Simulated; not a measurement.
# Ir2CB2Au, PBE +U with spin-orbit coupling: a self-consistent calculation at fixed positions

Program: an electronic-structure code (development build), plane waves with its own PAW datasets. The cell is a known structure type with other elements put in, at an estimated volume. It was generated, and needn't be a real material.

## Input

Lengths are in Å, energies in eV and positions fractional. Keys for the starting density, mixing and convergence are left out.

```yaml
crystal:
  lattice:
    - [0.0, 3.685979, 0.0]
    - [3.685979, 0.0, 0.0]
    - [1.84299, 1.84299, -4.959169]
  atoms:
    - { symbol: Ir, position: [0.75, 0.25, 0.5] }
    - { symbol: Ir, position: [0.25, 0.75, 0.5] }
    - { symbol: C, position: [0.0, 0.0, 0.0] }
    - { symbol: B, position: [0.145, 0.145, 0.71] }
    - { symbol: B, position: [0.855, 0.855, 0.29] }
    - { symbol: Au, position: [0.5, 0.5, 0.0] }
kpoints:
  mp_grid: { grid: [5, 5, 4], shift: [0.5, 0.5, 0.5] }
magnetization:
  noncollinear: true
  spin_orbit: true
scf:
  occupations: { method: fermi_dirac }
hamiltonian:
  pseudopotentials: { kind: paw_fr }
  xc: pbe
  hubbard:
    projectors: all-electron-ortho-atomic
    sites: [{ species: Ir, l: d, u_eff: 4.0 }]
basis:
  ecutwfc: 420
```

## Result

- Free energy: -37674.7480 eV per cell, -6279.1247 eV per atom (its zero depends on the PAW datasets)
- Energy extrapolated to zero smearing: -37674.7037 eV per cell
- Valence electrons: 63
- k-points at the start of the run: 30
- Spin: spinor wavefunctions, with every site's spin moment under 0.01 μB

Electrons near each atom are the smooth valence density's integral over a sphere (radii in Å: Ir 1.40, C 1.06, B 1.15, Au 1.40). The spheres may overlap, only waves up to 11 Å⁻¹ are summed, and the values aren't ionic charges.

| Atom | Electrons |
|---|---|
| Ir 1 | 16.68 |
| Ir 2 | 16.68 |
| C 3 | 4.11 |
| B 4 | 3.88 |
| B 5 | 3.88 |
| Au 6 | 17.65 |

Eigenvalues of the Hubbard occupation matrices (spin and orbital together):

- Ir 1 5d: 0.71 0.71 0.78 0.78 0.81 0.81 0.84 0.84 0.89 0.89
- Ir 2 5d: 0.71 0.71 0.78 0.78 0.81 0.81 0.84 0.84 0.89 0.89

Long-wave Fourier components of the smooth valence density, as its integral over the cell times exp(-iG·r), in electrons:

| h k l | d, Å | Re | Im |
|---|---|---|---|
| 0 0 1 | 4.959 | -9.85 | 0.00 |
| 0 1 0 | 3.455 | -8.33 | 0.00 |
| 0 1 1 | 3.455 | -8.33 | 0.00 |
| 1 0 0 | 3.455 | -8.33 | 0.00 |
| 1 0 1 | 3.455 | -8.33 | 0.00 |
| 1 -1 0 | 2.606 | -2.86 | 0.00 |
| 1 1 1 | 2.606 | -2.86 | 0.00 |
| 0 0 2 | 2.480 | 25.6 | 0.00 |
| 0 1 2 | 2.461 | -9.51 | 0.00 |
| 0 1 -1 | 2.461 | -9.51 | 0.00 |
| 1 0 2 | 2.461 | -9.51 | 0.00 |
| 1 0 -1 | 2.461 | -9.51 | 0.00 |
| 1 1 2 | 2.307 | 24.5 | 0.00 |
| 1 -1 1 | 2.307 | 24.5 | 0.00 |

This state isn't known to be the ground state.
